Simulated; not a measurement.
# PuSi, a composed functional: a self-consistent calculation at fixed positions

Program: an electronic-structure code (development build), plane waves with its own PAW datasets. The cell is a known structure type with other elements put in, at an estimated volume. It was generated, and needn't be a real material.

## Input

Lengths are in Å, energies in eV and positions fractional. Keys for the starting density, mixing and convergence are left out.

```yaml
crystal:
  lattice:
    - [0.0, 2.874793, 2.874793]
    - [2.874793, 0.0, 2.874793]
    - [2.874793, 2.874793, 0.0]
  atoms:
    - { symbol: Pu, position: [0.0, 0.0, 0.0] }
    - { symbol: Si, position: [0.5, 0.5, 0.5] }
kpoints:
  mp_grid: { grid: [3, 3, 3], shift: [0, 0, 0] }
magnetization:
  spin_polarized: false
scf:
  occupations: { method: fermi_dirac }
hamiltonian:
  pseudopotentials: { kind: paw }
  xc: { preset: r2scan0, exx: 0.283 }
basis:
  ecutwfc: 500
```

## Result

The hybrid ran on the mesh above. Its free energy and density were then corrected to a 5×5×5 mesh, by adding the change that an r2SCAN run showed between the two meshes.

- Free energy: -15706.7370 eV per cell, -7853.3685 eV per atom (its zero depends on the PAW datasets)
- Valence electrons: 20
- Spin: not polarised

Electrons near each atom are the smooth valence density's integral over a sphere (radii in Å: Pu 1.40, Si 1.40). The spheres may overlap, only waves up to 11 Å⁻¹ are summed, and the values aren't ionic charges.

| Atom | Electrons |
|---|---|
| Pu 1 | 13.04 |
| Si 2 | 3.52 |

Long-wave Fourier components of the smooth valence density, as the integral over the cell of the density times exp(-iG·r), in electrons:

| h k l | d, Å | Re | Im |
|---|---|---|---|
| 0 0 1 | 3.320 | 6.73 | 0.00 |
| 0 1 0 | 3.320 | 6.71 | 0.00 |
| 1 0 0 | 3.320 | 6.73 | 0.00 |
| 1 1 1 | 3.320 | 6.73 | 0.00 |
| 0 1 1 | 2.875 | 7.75 | 0.00 |
| 1 0 1 | 2.875 | 7.73 | 0.00 |
| 1 1 0 | 2.875 | 7.74 | 0.00 |
| 0 1 -1 | 2.033 | 3.52 | 0.00 |
| 1 0 -1 | 2.033 | 3.55 | 0.00 |
| 1 1 2 | 2.033 | 3.56 | 0.00 |
| 1 2 1 | 2.033 | 3.52 | 0.00 |
| 1 -1 0 | 2.033 | 3.54 | 0.00 |
| 2 1 1 | 2.033 | 3.64 | 0.00 |
| 0 1 2 | 1.734 | 2.34 | 0.00 |

A later search on this cell and these settings reached a state 47 meV per atom lower, so the state above isn't the ground state.
